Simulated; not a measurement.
# As6Ti8, a composed functional: a self-consistent calculation at fixed positions

Program: an electronic-structure code (development build), plane waves with its own PAW datasets. The cell is a known structure type with other elements put in, at an estimated volume. It was generated, and needn't be a real material.

## Input

Lengths are in Å, energies in eV and positions fractional. Keys for the starting density, mixing and convergence are left out.

```yaml
crystal:
  lattice:
    - [0.0, 3.46331808, 0.0]
    - [7.00518485, -1.73165854, 0.0]
    - [1.72033805, 0.0, -9.26313989]
  atoms:
    - { symbol: As, position: [0.06945, 0.1389, 0.73377] }
    - { symbol: As, position: [0.93055, 0.8611, 0.26623] }
    - { symbol: Ti, position: [0.0, 0.0, 0.0] }
    - { symbol: As, position: [0.82122, 0.64244, 0.65173] }
    - { symbol: As, position: [0.17878, 0.35756, 0.34827] }
    - { symbol: Ti, position: [0.0, 0.0, 0.5] }
    - { symbol: Ti, position: [0.4382, 0.8764, 0.72691] }
    - { symbol: Ti, position: [0.5618, 0.1236, 0.27309] }
    - { symbol: Ti, position: [0.22512, 0.45024, 0.82253] }
    - { symbol: Ti, position: [0.77488, 0.54976, 0.17747] }
    - { symbol: As, position: [0.35916, 0.71832, 0.98957] }
    - { symbol: As, position: [0.64084, 0.28168, 0.01043] }
    - { symbol: Ti, position: [0.65796, 0.31592, 0.5556] }
    - { symbol: Ti, position: [0.34204, 0.68408, 0.4444] }
kpoints:
  mp_grid: { grid: [5, 3, 2], shift: [0.5, 0.0, 0.0] }
magnetization:
  spin_polarized: false
scf:
  occupations: { method: fermi_dirac }
  lower_state_search: "off"
hamiltonian:
  pseudopotentials: { kind: paw }
  xc: { exchange: { rpw86: 0.83, slater: 0.17 }, correlation: pbe }
basis:
  ecutwfc: 420
```

## Result

- Free energy: -49226.5683 eV per cell, -3516.1835 eV per atom (its zero depends on the PAW datasets)
- Energy extrapolated to zero smearing: -49226.3876 eV per cell
- Valence electrons: 186
- k-points at the start of the run: 16
- Spin: not polarised

Electrons near each atom are the smooth valence density's integral over a sphere (radii in Å: As 1.40, Ti 1.40). The spheres may overlap, only waves up to 11 Å⁻¹ are summed, and the values aren't ionic charges.

| Atom | Electrons |
|---|---|
| As 1 | 14.59 |
| As 2 | 14.59 |
| Ti 3 | 11.04 |
| As 4 | 14.56 |
| As 5 | 14.56 |
| Ti 6 | 11.26 |
| Ti 7 | 11.23 |
| Ti 8 | 11.23 |
| Ti 9 | 11.10 |
| Ti 10 | 11.10 |
| As 11 | 14.35 |
| As 12 | 14.35 |
| Ti 13 | 11.09 |
| Ti 14 | 11.09 |

Long-wave Fourier components of the smooth valence density, as its integral over the cell times exp(-iG·r), in electrons:

| h k l | d, Å | Re | Im |
|---|---|---|---|
| 0 0 1 | 9.263 | -5.51 | 0.00 |
| 0 1 0 | 6.887 | 2.85 | 0.00 |
| 0 1 1 | 6.085 | -0.92 | 0.00 |
| 0 1 -1 | 5.099 | 0.08 | 0.00 |
| 0 0 2 | 4.632 | -4.13 | 0.00 |
| 0 1 2 | 4.216 | 4.17 | 0.00 |
| 0 1 -2 | 3.555 | -11.7 | 0.00 |
| 0 2 0 | 3.444 | -10.2 | 0.00 |
| 0 2 1 | 3.439 | 9.67 | 0.00 |
| 1 0 0 | 3.359 | 10.1 | 0.00 |
| 1 -1 0 | 3.359 | 10.1 | 0.00 |
| 1 0 1 | 3.204 | 0.08 | 0.00 |
| 1 -1 -1 | 3.204 | 0.08 | 0.00 |
| 1 0 -1 | 3.114 | -18.6 | 0.00 |

This state isn't known to be the ground state.
